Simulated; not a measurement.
# Pd2ScIn, PBE0: a self-consistent calculation at fixed positions

Program: an electronic-structure code (development build), plane waves with its own PAW datasets. The cell is a known structure type with other elements put in, at an estimated volume. It was generated, and needn't be a real material.

## Input

Lengths are in Å, energies in eV and positions fractional. Keys for the starting density, mixing and convergence are left out.

```yaml
crystal:
  lattice:
    - [0.0, 3.338695, 3.338695]
    - [3.338695, 0.0, 3.338695]
    - [3.338695, 3.338695, 0.0]
  atoms:
    - { symbol: Pd, position: [0.25, 0.25, 0.25] }
    - { symbol: Pd, position: [0.75, 0.75, 0.75] }
    - { symbol: Sc, position: [0.5, 0.5, 0.5] }
    - { symbol: In, position: [0.0, 0.0, 0.0] }
kpoints:
  mp_grid: { grid: [3, 3, 3], shift: [0, 0, 0] }
magnetization:
  spin_polarized: false
scf:
  occupations: { method: methfessel_paxton, width: 0.0354 }
hamiltonian:
  pseudopotentials: { kind: paw }
  xc: pbe0
basis:
  ecutwfc: 420
```

## Result

The hybrid ran on the mesh above. Its free energy and density were then corrected to a 5×5×5 mesh, by adding the change that a PBE run showed between the two meshes.

- Free energy: -21690.3558 eV per cell, -5422.5890 eV per atom (its zero depends on the PAW datasets)
- Valence electrons: 60
- k-points at the start of the run: 4
- Spin: not polarised

Electrons near each atom are the smooth valence density's integral over a sphere (radii in Å: Pd 1.40, Sc 1.40, In 1.40). The spheres may overlap, only waves up to 11 Å⁻¹ are summed, and the values aren't ionic charges.

| Atom | Electrons |
|---|---|
| Pd 1 | 17.32 |
| Pd 2 | 17.32 |
| Sc 3 | 9.36 |
| In 4 | 11.49 |

Long-wave Fourier components of the smooth valence density, as its integral over the cell times exp(-iG·r), in electrons:

| h k l | d, Å | Re | Im |
|---|---|---|---|
| 0 0 1 | 3.855 | 1.64 | 0.00 |
| 0 1 0 | 3.855 | 1.64 | 0.00 |
| 1 0 0 | 3.855 | 1.64 | 0.00 |
| 1 1 1 | 3.855 | 1.64 | 0.00 |
| 0 1 1 | 3.339 | -10.3 | 0.00 |
| 1 0 1 | 3.339 | -10.3 | 0.00 |
| 1 1 0 | 3.339 | -10.3 | 0.00 |
| 0 1 -1 | 2.361 | 29.2 | 0.00 |
| 1 0 -1 | 2.361 | 29.2 | 0.00 |
| 1 1 2 | 2.361 | 29.2 | 0.00 |
| 1 2 1 | 2.361 | 29.2 | 0.00 |
| 1 -1 0 | 2.361 | 29.2 | 0.00 |
| 2 1 1 | 2.361 | 29.2 | 0.00 |
| 0 1 2 | 2.013 | 0.74 | 0.00 |

This state isn't known to be the ground state.
